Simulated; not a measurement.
# Sc2V6, LDA: a self-consistent calculation at fixed positions

Program: an electronic-structure code (development build), plane waves with its own PAW datasets. The cell is a known structure type with other elements put in, at an estimated volume. It was generated, and needn't be a real material.

## Input

Lengths are in Å, energies in eV and positions fractional. Keys for the starting density, mixing and convergence are left out.

```yaml
crystal:
  lattice:
    - [7.86485366, 0.0, 0.0]
    - [0.0, 3.93242683, 0.0]
    - [0.0, 0.0, 3.93242683]
  atoms:
    - { symbol: Sc, position: [0.0, 0.0, 0.0] }
    - { symbol: Sc, position: [0.5, 0.0, 0.0] }
    - { symbol: V, position: [0.0, 0.5, 0.5], spin: 2, spin_axis: [0.9213, -0.35649, 0.15531] }
    - { symbol: V, position: [0.5, 0.5, 0.5], spin: 2, spin_axis: [-0.42089, 0.6001, -0.68025] }
    - { symbol: V, position: [0.25, 0.0, 0.5], spin: 2, spin_axis: [0.25449, -0.33968, -0.90546] }
    - { symbol: V, position: [0.75, 0.0, 0.5], spin: 2, spin_axis: [-0.52163, 0.63833, 0.56607] }
    - { symbol: V, position: [0.25, 0.5, 0.0], spin: 2, spin_axis: [-0.54571, 0.37024, -0.75175] }
    - { symbol: V, position: [0.75, 0.5, 0.0], spin: 2, spin_axis: [-0.28178, 0.5712, 0.77093] }
kpoints:
  mp_grid: { grid: [3, 5, 5], shift: [0.0, 0.5, 0.5] }
magnetization:
  noncollinear: true
  spin_orbit: false
scf:
  occupations: { method: fermi_dirac }
hamiltonian:
  pseudopotentials: { kind: paw }
  xc: lda
basis:
  ecutwfc: 420
```

## Result

- Free energy: -21337.3926 eV per cell, -2667.1741 eV per atom (its zero depends on the PAW datasets)
- Energy extrapolated to zero smearing: -21337.1902 eV per cell
- Valence electrons: 100
- k-points at the start of the run: 27
- Spin: spinor wavefunctions, with every site's spin moment under 0.01 μB

Electrons near each atom are the smooth valence density's integral over a sphere (radii in Å: Sc 1.40, V 1.40). The spheres may overlap, only waves up to 11 Å⁻¹ are summed, and the values aren't ionic charges.

| Atom | Electrons |
|---|---|
| Sc 1 | 10.03 |
| Sc 2 | 10.03 |
| V 3 | 12.31 |
| V 4 | 12.31 |
| V 5 | 12.31 |
| V 6 | 12.31 |
| V 7 | 12.31 |
| V 8 | 12.31 |

Long-wave Fourier components of the smooth valence density, as its integral over the cell times exp(-iG·r), in electrons:

| h k l | d, Å | Re | Im |
|---|---|---|---|
| 0 0 1 | 3.932 | -4.17 | 0.00 |
| 0 1 0 | 3.932 | -4.17 | 0.00 |
| 2 0 0 | 3.932 | -4.18 | 0.00 |
| 0 1 1 | 2.781 | -3.81 | 0.00 |
| 0 1 -1 | 2.781 | -3.81 | 0.00 |
| 2 0 1 | 2.781 | -3.81 | 0.00 |
| 2 0 -1 | 2.781 | -3.81 | 0.00 |
| 2 1 0 | 2.781 | -3.81 | 0.00 |
| 2 -1 0 | 2.781 | -3.81 | 0.00 |
| 2 1 1 | 2.270 | 48.6 | 0.00 |
| 2 1 -1 | 2.270 | 48.6 | 0.00 |
| 2 -1 1 | 2.270 | 48.6 | 0.00 |
| 2 -1 -1 | 2.270 | 48.6 | 0.00 |
| 0 0 2 | 1.966 | 41.2 | 0.00 |

This state isn't known to be the ground state.
